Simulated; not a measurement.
# NaPd3Si, a composed functional: a self-consistent calculation at fixed positions

Program: an electronic-structure code (development build), plane waves with its own PAW datasets. The cell is a known structure type with other elements put in, at an estimated volume. It was generated, and needn't be a real material.

## Input

Lengths are in Å, energies in eV and positions fractional. Keys for the starting density, mixing and convergence are left out.

```yaml
crystal:
  lattice:
    - [4.218338, 0.0, 0.0]
    - [0.0, 4.218338, 0.0]
    - [0.0, 0.0, 4.218338]
  atoms:
    - { symbol: Na, position: [0.0, 0.0, 0.0] }
    - { symbol: Pd, position: [0.0, 0.5, 0.5] }
    - { symbol: Pd, position: [0.5, 0.0, 0.5] }
    - { symbol: Pd, position: [0.5, 0.5, 0.0] }
    - { symbol: Si, position: [0.5, 0.5, 0.5] }
kpoints:
  mp_grid: { grid: [3, 3, 3], shift: [0, 0, 0] }
magnetization:
  spin_polarized: false
scf:
  occupations: { method: fermi_dirac, width: 0.0351 }
hamiltonian:
  pseudopotentials: { kind: paw }
  xc: { exchange: pbe, correlation: pbe, exx: { coeff: 0.17 } }
basis:
  ecutwfc: 420
```

## Result

The hybrid ran on the mesh above. Its free energy and density were then corrected to a 4×4×4 mesh, by adding the change that a PBE run showed between the two meshes.

- Free energy: -23044.8703 eV per cell, -4608.9741 eV per atom (its zero depends on the PAW datasets)
- Valence electrons: 67
- k-points at the start of the run: 4
- Spin: not polarised

Electrons near each atom are the smooth valence density's integral over a sphere (radii in Å: Na 1.40, Pd 1.40, Si 1.40). The spheres may overlap, only waves up to 11 Å⁻¹ are summed, and the values aren't ionic charges.

| Atom | Electrons |
|---|---|
| Na 1 | 8.48 |
| Pd 2 | 17.74 |
| Pd 3 | 17.74 |
| Pd 4 | 17.74 |
| Si 5 | 6.01 |

Long-wave Fourier components of the smooth valence density, as its integral over the cell times exp(-iG·r), in electrons:

| h k l | d, Å | Re | Im |
|---|---|---|---|
| 0 0 1 | 4.218 | -8.87 | 0.00 |
| 0 1 0 | 4.218 | -8.87 | 0.00 |
| 1 0 0 | 4.218 | -8.87 | 0.00 |
| 0 1 1 | 2.983 | -3.91 | 0.00 |
| 0 1 -1 | 2.983 | -3.91 | 0.00 |
| 1 0 1 | 2.983 | -3.91 | 0.00 |
| 1 0 -1 | 2.983 | -3.91 | 0.00 |
| 1 1 0 | 2.983 | -3.91 | 0.00 |
| 1 -1 0 | 2.983 | -3.91 | 0.00 |
| 1 1 1 | 2.436 | 34.2 | 0.00 |
| 1 1 -1 | 2.436 | 34.2 | 0.00 |
| 1 -1 1 | 2.436 | 34.2 | 0.00 |
| 1 -1 -1 | 2.436 | 34.2 | 0.00 |
| 0 0 2 | 2.109 | 29.7 | 0.00 |

This state isn't known to be the ground state.
